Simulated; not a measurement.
# Cu2W4, PBE0: a self-consistent calculation at fixed positions

Program: an electronic-structure code (development build), plane waves with its own PAW datasets. The cell is a known structure type with other elements put in, at an estimated volume. It was generated, and needn't be a real material.

## Input

Lengths are in Å, energies in eV and positions fractional. Keys for the starting density, mixing and convergence are left out.

```yaml
crystal:
  lattice:
    - [5.302, 0.0, 0.0]
    - [0.0, 5.302, 0.0]
    - [0.0, 0.0, 3.510608]
  atoms:
    - { symbol: Cu, position: [0.0, 0.0, 0.0], spin: -1.0 }
    - { symbol: Cu, position: [0.5, 0.5, 0.5], spin: -1.0 }
    - { symbol: W, position: [0.3051, 0.3051, 0.0], spin: -1.0 }
    - { symbol: W, position: [0.1949, 0.8051, 0.5], spin: 1.0 }
    - { symbol: W, position: [0.6949, 0.6949, 0.0], spin: 1.0 }
    - { symbol: W, position: [0.8051, 0.1949, 0.5], spin: 1.0 }
kpoints:
  mp_grid: { grid: [2, 2, 3], shift: [0, 0, 0] }
magnetization:
  spin_polarized: true
scf:
  occupations: { method: fermi_dirac }
hamiltonian:
  pseudopotentials: { kind: paw }
  xc: pbe0
basis:
  ecutwfc: 420
```

## Result

The hybrid ran on the mesh above. Its free energy and density were then corrected to a 4×4×5 mesh, by adding the change that a PBE run showed between the two meshes.

- Free energy: -54768.2270 eV per cell, -9128.0378 eV per atom (its zero depends on the PAW datasets)
- Valence electrons: 94
- k-points at the start of the run: 6
- Spin: collinear
- Total spin moment of the cell: about -0.2 μB

Electrons near each atom are the smooth valence density's integral over a sphere (radii in Å: Cu 1.40, W 1.40). The spheres may overlap, only waves up to 11 Å⁻¹ are summed, and the values aren't ionic charges. The spin moments are the program's own, from other spheres that don't overlap.

| Atom | Electrons | Spin moment, μB |
|---|---|---|
| Cu 1 | 20.38 | -0.02 |
| Cu 2 | 20.39 | -0.01 |
| W 3 | 12.33 | -0.07 |
| W 4 | 12.32 | 0.02 |
| W 5 | 12.33 | -0.07 |
| W 6 | 12.32 | 0.02 |

Long-wave Fourier components of the smooth valence density, as its integral over the cell times exp(-iG·r), in electrons:

| h k l | d, Å | Re | Im |
|---|---|---|---|
| 1 1 0 | 3.749 | 35.9 | 0.00 |
| 1 -1 0 | 3.749 | 36.0 | 0.00 |
| 0 1 1 | 2.927 | 19.3 | 0.00 |
| 0 1 -1 | 2.927 | 19.3 | 0.00 |
| 1 0 1 | 2.927 | 19.3 | 0.00 |
| 1 0 -1 | 2.927 | 19.3 | 0.00 |
| 0 2 0 | 2.651 | 8.53 | 0.00 |
| 2 0 0 | 2.651 | 8.53 | 0.00 |
| 1 1 1 | 2.562 | -20.7 | 0.00 |
| 1 1 -1 | 2.562 | -20.7 | 0.00 |
| 1 -1 1 | 2.562 | 20.7 | 0.00 |
| 1 -1 -1 | 2.562 | 20.7 | 0.00 |
| 1 2 0 | 2.371 | 12.5 | 0.00 |
| 1 -2 0 | 2.371 | -12.5 | 0.00 |

This state isn't known to be the ground state.
